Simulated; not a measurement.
# CoMn, PBE: a self-consistent calculation at fixed positions

Program: an electronic-structure code (development build), plane waves with its own PAW datasets. The cell is a known structure type with other elements put in, at an estimated volume, with no exact symmetry. It was generated, and needn't be a real material.

## Input

Lengths are in Å, energies in eV and positions fractional. Keys for the starting density, mixing and convergence are left out.

```yaml
crystal:
  lattice:
    - [3.72892038, 1.804124, 1.7463085]
    - [1.8745924, 3.72792374, 1.73552848]
    - [1.88684375, 1.78458182, 3.68890541]
  atoms:
    - { symbol: Co, position: [0.009075703, 0.977638161, 0.004481402], spin: 2.82, spin_axis: [0.37974, 0.56646, -0.73138] }
    - { symbol: Mn, position: [0.507988674, 0.505542029, 0.490277926], spin: 4.22, spin_axis: [0.91728, -0.18654, -0.35186] }
kpoints:
  mp_grid: { grid: [8, 8, 8], shift: [0.5, 0.0, 0.0] }
magnetization:
  noncollinear: true
  spin_orbit: false
scf:
  occupations: { method: gaussian, width: 0.1205 }
hamiltonian:
  pseudopotentials: { kind: paw }
  xc: pbe
basis:
  ecutwfc: 420
```

## Result

The moments were held by a constraint that the input above leaves out: spin_locking {"lock_directions": true}.

- Free energy: -9024.3448 eV per cell, -4512.1724 eV per atom (its zero depends on the PAW datasets)
- Energy extrapolated to zero smearing: -9024.3349 eV per cell
- Valence electrons: 32
- k-points at the start of the run: 256
- Spin: spinor wavefunctions
- Total spin moment of the cell: about (3.4, 0.3, -2.2) μB

Electrons near each atom are the smooth valence density's integral over a sphere (radii in Å: Co 1.39, Mn 1.40). The spheres may overlap, only waves up to 11 Å⁻¹ are summed, and the values aren't ionic charges. The spin moments are the program's own, under a smooth weight round each atom that overlaps its neighbours', so an atom can show some of a neighbour's spin and they needn't add up to the total.

| Atom | Electrons | Spin moment (x, y, z), μB |
|---|---|---|
| Co 1 | 16.57 | 0.62, 0.87, -1.15 |
| Mn 2 | 14.49 | 2.63, -0.54, -1.01 |

Long-wave Fourier components of the smooth valence density, as its integral over the cell times exp(-iG·r), in electrons:

| h k l | d, Å | Re | Im |
|---|---|---|---|
| 1 1 1 | 4.230 | 2.15 | 1.10 |
| 0 0 1 | 2.323 | 2.16 | -0.82 |
| 0 1 0 | 2.321 | 2.04 | 1.81 |
| 1 0 0 | 2.255 | 2.12 | -0.17 |
| 1 1 0 | 2.217 | 18.5 | 0.16 |
| 1 0 1 | 2.209 | 18.5 | -0.79 |
| 0 1 1 | 2.157 | 18.1 | 1.35 |
| 2 2 2 | 2.115 | 17.8 | 0.72 |
| 1 2 1 | 1.897 | 16.0 | 1.35 |
| 1 1 2 | 1.894 | 16.1 | 0.51 |
| 2 1 1 | 1.857 | 15.8 | -0.52 |
| 2 2 1 | 1.732 | 1.89 | 1.84 |
| 2 1 2 | 1.725 | 1.92 | -0.15 |
| 1 2 2 | 1.703 | 1.79 | 1.35 |
